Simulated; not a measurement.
# Zn2Br2, PBE: a self-consistent calculation at fixed positions

Program: an electronic-structure code (development build), plane waves with its own PAW datasets. The cell is a known structure type with other elements put in, then strained and with its atoms displaced. It was generated, and needn't be a real material.

## Input

Lengths are in Å, energies in eV and positions fractional. Keys for the starting density, mixing and convergence are left out.

```yaml
crystal:
  lattice:
    - [0.026999, 6.203748, -0.035488]
    - [6.146328, 0.026999, 0.043493]
    - [3.049954, 3.145326, -5.094133]
  atoms:
    - { symbol: Zn, position: [0.122537, 0.109189, 0.766322] }
    - { symbol: Zn, position: [0.895363, 0.893868, 0.224407] }
    - { symbol: Br, position: [0.335212, 0.342757, 0.318148] }
    - { symbol: Br, position: [0.653174, 0.652928, 0.697375] }
kpoints:
  mp_grid: { grid: [4, 4, 4], shift: [0.0, 0.5, 0.0] }
magnetization:
  spin_polarized: false
scf:
  occupations: { method: fermi_dirac, width: 0.026 }
  lower_state_search: "off"
hamiltonian:
  pseudopotentials: { kind: paw }
  xc: pbe
basis:
  ecutwfc: 420
```

## Result

- Free energy: -12205.9479 eV per cell, -3051.4870 eV per atom (its zero depends on the PAW datasets)
- Energy extrapolated to zero smearing: -12205.9479 eV per cell
- Valence electrons: 38
- k-points at the start of the run: 32
- Spin: not polarised

Electrons near each atom are the smooth valence density's integral over a sphere (radii in Å: Zn 1.40, Br 1.40). The spheres may overlap, only waves up to 11 Å⁻¹ are summed, and the values aren't ionic charges.

| Atom | Electrons |
|---|---|
| Zn 1 | 11.12 |
| Zn 2 | 11.02 |
| Br 3 | 6.08 |
| Br 4 | 6.04 |

Long-wave Fourier components of the smooth valence density, as its integral over the cell times exp(-iG·r), in electrons:

| h k l | d, Å | Re | Im |
|---|---|---|---|
| 1 0 1 | 5.327 | 9.35 | -0.35 |
| 0 1 0 | 5.297 | 10.2 | -0.23 |
| 1 0 0 | 5.272 | 9.92 | -1.08 |
| 0 1 1 | 5.230 | 9.06 | 0.49 |
| 0 0 1 | 5.098 | -1.20 | 0.30 |
| 1 1 1 | 4.385 | 29.0 | -0.71 |
| 1 -1 0 | 4.347 | 28.9 | -0.70 |
| 1 -1 1 | 3.338 | 0.64 | 0.00 |
| 1 1 0 | 3.328 | 0.55 | -0.36 |
| 1 1 2 | 3.321 | -0.83 | 0.10 |
| 1 -1 -1 | 3.278 | -0.88 | -0.34 |
| 2 0 1 | 3.102 | 23.1 | -1.29 |
| 0 2 1 | 3.073 | 22.9 | 0.04 |
| 1 0 2 | 2.995 | -3.46 | -0.39 |

This state isn't known to be the ground state.
